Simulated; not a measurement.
# In2Se4K2, a composed functional: a self-consistent calculation at fixed positions

Program: an electronic-structure code (development build), plane waves with its own PAW datasets. The cell is a known structure type with other elements put in, then strained and with its atoms displaced. It was generated, and needn't be a real material.

## Input

Lengths are in Å, energies in eV and positions fractional. Keys for the starting density, mixing and convergence are left out.

```yaml
crystal:
  lattice:
    - [-4.212195, 4.084729, 3.787821]
    - [3.928976, -4.063679, 3.437026]
    - [4.262353, 4.113836, -3.763552]
  atoms:
    - { symbol: In, position: [0.755855, 0.268987, 0.512339] }
    - { symbol: In, position: [0.22194, 0.753002, 0.52471] }
    - { symbol: Se, position: [0.698553, 0.198678, 0.874012] }
    - { symbol: Se, position: [0.230175, 0.370617, 0.49858] }
    - { symbol: Se, position: [0.283322, 0.805445, 0.093041] }
    - { symbol: Se, position: [0.842381, 0.686391, 0.508712] }
    - { symbol: K, position: [0.285847, 0.270946, 0.990194] }
    - { symbol: K, position: [0.724647, 0.745217, 0.026366] }
kpoints:
  mp_grid: { grid: [4, 4, 3], shift: [0.0, 0.5, 0.0] }
magnetization:
  spin_polarized: false
scf:
  occupations: { method: methfessel_paxton, width: 0.1698 }
  lower_state_search: "off"
hamiltonian:
  pseudopotentials: { kind: paw }
  xc:
    exchange: { pbe: { weight: 1.0, kappa: 0.543, mu: 0.1364 } }
    correlation: pbe
basis:
  ecutwfc: 420
```

## Result

- Free energy: -35773.8480 eV per cell, -4471.7310 eV per atom (its zero depends on the PAW datasets)
- Energy extrapolated to zero smearing: -35773.8480 eV per cell
- Valence electrons: 108
- k-points at the start of the run: 24
- Spin: not polarised

Electrons near each atom are the smooth valence density's integral over a sphere (radii in Å: In 1.40, Se 1.40, K 1.40). The spheres may overlap, only waves up to 11 Å⁻¹ are summed, and the values aren't ionic charges.

| Atom | Electrons |
|---|---|
| In 1 | 11.26 |
| In 2 | 11.44 |
| Se 3 | 14.84 |
| Se 4 | 14.93 |
| Se 5 | 14.80 |
| Se 6 | 15.05 |
| K 7 | 7.82 |
| K 8 | 7.82 |

Long-wave Fourier components of the smooth valence density, as the integral over the cell of the density times exp(-iG·r), in electrons:

| h k l | d, Å | Re | Im |
|---|---|---|---|
| 0 0 1 | 5.824 | -13.4 | 4.65 |
| 1 -1 0 | 5.751 | -18.2 | -5.49 |
| 1 0 -1 | 5.631 | -4.56 | 0.65 |
| 1 0 0 | 5.431 | 1.51 | -2.48 |
| 0 1 -1 | 5.395 | 5.39 | -1.24 |
| 0 1 0 | 5.205 | -7.99 | 2.75 |
| 1 -1 1 | 4.099 | -3.98 | -2.59 |
| 1 -1 -1 | 4.086 | -4.38 | 6.49 |
| 1 1 -1 | 3.604 | 18.5 | -11.9 |
| 1 0 -2 | 3.368 | 25.7 | -3.77 |
| 2 -1 -1 | 3.348 | -33.8 | 6.23 |
| 0 1 -2 | 3.320 | -38.7 | 5.74 |
| 2 -1 0 | 3.308 | 20.1 | -6.02 |
| 1 0 1 | 3.241 | -28.7 | -0.81 |

This state isn't known to be the ground state.
